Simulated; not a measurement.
# Si4Re2, PBE: a self-consistent calculation at fixed positions

Program: an electronic-structure code (development build), plane waves with its own PAW datasets. The cell matches entry 1534882 of the Crystallography Open Database, at 1.025 times its volume per atom.

## Input

Lengths are in Å, energies in eV and positions fractional. Keys for the starting density, mixing and convergence are left out.

```yaml
crystal:
  lattice:
    - [-3.1539845, 3.17011741, 7.74077333]
    - [1.57699225, -1.58505871, 3.87038667]
    - [1.57699225, 1.58505871, -3.87038667]
  atoms:
    - { symbol: Si, position: [0.1695, 0.339, 0.0] }
    - { symbol: Si, position: [0.6695, 0.339, 0.0] }
    - { symbol: Si, position: [0.3305, 0.661, 0.0] }
    - { symbol: Si, position: [0.8305, 0.661, 0.0] }
    - { symbol: Re, position: [0.0, 0.0, 0.0] }
    - { symbol: Re, position: [0.5, 0.0, 0.0] }
kpoints:
  mp_grid: { grid: [3, 6, 8], shift: [0.0, 0.5, 0.0] }
magnetization:
  spin_polarized: false
scf:
  occupations: { method: fermi_dirac, width: 0.1481 }
hamiltonian:
  pseudopotentials: { kind: paw }
  xc: pbe
basis:
  ecutwfc: 420
```

## Result

- Free energy: -24280.3710 eV per cell, -4046.7285 eV per atom (its zero depends on the PAW datasets)
- Energy extrapolated to zero smearing: -24280.2688 eV per cell
- Valence electrons: 46
- k-points at the start of the run: 72
- Spin: not polarised

Electrons near each atom are the smooth valence density's integral over a sphere (radii in Å: Si 1.40, Re 1.40). The spheres may overlap, only waves up to 11 Å⁻¹ are summed, and the values aren't ionic charges.

| Atom | Electrons |
|---|---|
| Si 1 | 3.98 |
| Si 2 | 3.98 |
| Si 3 | 3.98 |
| Si 4 | 3.98 |
| Re 5 | 14.07 |
| Re 6 | 14.07 |

Long-wave Fourier components of the smooth valence density, as its integral over the cell times exp(-iG·r), in electrons:

| h k l | d, Å | Re | Im |
|---|---|---|---|
| 2 1 -1 | 3.870 | 17.4 | 0.00 |
| 0 1 -1 | 2.934 | 14.0 | 0.00 |
| 2 0 0 | 2.934 | 14.0 | 0.00 |
| 0 1 0 | 2.921 | 14.0 | 0.00 |
| 2 0 -1 | 2.921 | 14.0 | 0.00 |
| 0 0 1 | 2.236 | 12.1 | 0.00 |
| 2 -1 0 | 2.236 | 12.1 | 0.00 |
| 2 2 -2 | 2.001 | 9.03 | 0.00 |
| 4 1 -1 | 2.001 | 9.03 | 0.00 |
| 2 2 -1 | 1.997 | 8.99 | 0.00 |
| 4 1 -2 | 1.997 | 8.99 | 0.00 |
| 0 2 -1 | 1.936 | 8.47 | 0.00 |
| 2 1 -2 | 1.936 | 8.47 | 0.00 |
| 2 1 0 | 1.936 | 8.46 | 0.00 |

This state isn't known to be the ground state.
